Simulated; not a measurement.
# VCo3N, a composed functional: a self-consistent calculation at fixed positions

Program: an electronic-structure code (development build), plane waves with its own PAW datasets. The cell is a known structure type with other elements put in, at an estimated volume. It was generated, and needn't be a real material.

## Input

Lengths are in Å, energies in eV and positions fractional. Keys for the starting density, mixing and convergence are left out.

```yaml
crystal:
  lattice:
    - [3.67110825, 0.0, 0.0]
    - [0.0, 3.67110825, 0.0]
    - [0.0, 0.0, 3.67110825]
  atoms:
    - { symbol: V, position: [0.0, 0.0, 0.0], spin: 2.0 }
    - { symbol: Co, position: [0.0, 0.5, 0.5], spin: -3.0 }
    - { symbol: Co, position: [0.5, 0.0, 0.5], spin: 3.0 }
    - { symbol: Co, position: [0.5, 0.5, 0.0], spin: -3.0 }
    - { symbol: "N", position: [0.5, 0.5, 0.5], spin: 0.0 }
kpoints:
  mp_grid: { grid: [5, 5, 5], shift: [0, 0, 0] }
magnetization:
  spin_polarized: true
scf:
  occupations: { method: fermi_dirac }
hamiltonian:
  pseudopotentials: { kind: paw }
  xc:
    exchange: pbe
    correlation: pbe
    exx: [{ coeff: 0.245, omega: 0.971 }, { coeff: 0.126 }]
basis:
  ecutwfc: 420
```

## Result

- Free energy: -18668.0319 eV per cell, -3733.6064 eV per atom (its zero depends on the PAW datasets)
- Energy extrapolated to zero smearing: -18668.0144 eV per cell
- Valence electrons: 69
- k-points at the start of the run: 18
- Spin: collinear
- Total spin moment of the cell: about 6.4 μB

Electrons near each atom are the smooth valence density's integral over a sphere (radii in Å: V 1.40, Co 1.39, N 1.02). The spheres may overlap, only waves up to 11 Å⁻¹ are summed, and the values aren't ionic charges. The spin moments are the program's own, from other spheres that don't overlap.

| Atom | Electrons | Spin moment, μB |
|---|---|---|
| V 1 | 12.34 | 1.74 |
| Co 2 | 17.78 | 1.41 |
| Co 3 | 17.77 | 1.49 |
| Co 4 | 17.78 | 1.41 |
| N 5 | 5.40 | 0.18 |

Long-wave Fourier components of the smooth valence density, as its integral over the cell times exp(-iG·r), in electrons:

| h k l | d, Å | Re | Im |
|---|---|---|---|
| 0 0 1 | 3.671 | -8.01 | 0.00 |
| 0 1 0 | 3.671 | -8.01 | 0.00 |
| 1 0 0 | 3.671 | -8.01 | 0.00 |
| 0 1 1 | 2.596 | -1.33 | 0.00 |
| 0 1 -1 | 2.596 | -1.33 | 0.00 |
| 1 0 1 | 2.596 | -1.35 | 0.00 |
| 1 0 -1 | 2.596 | -1.35 | 0.00 |
| 1 1 0 | 2.596 | -1.33 | 0.00 |
| 1 -1 0 | 2.596 | -1.33 | 0.00 |
| 1 1 1 | 2.119 | 33.9 | 0.00 |
| 1 1 -1 | 2.119 | 33.9 | 0.00 |
| 1 -1 1 | 2.119 | 33.9 | 0.00 |
| 1 -1 -1 | 2.119 | 33.9 | 0.00 |
| 0 0 2 | 1.836 | 33.4 | 0.00 |

This state isn't known to be the ground state.
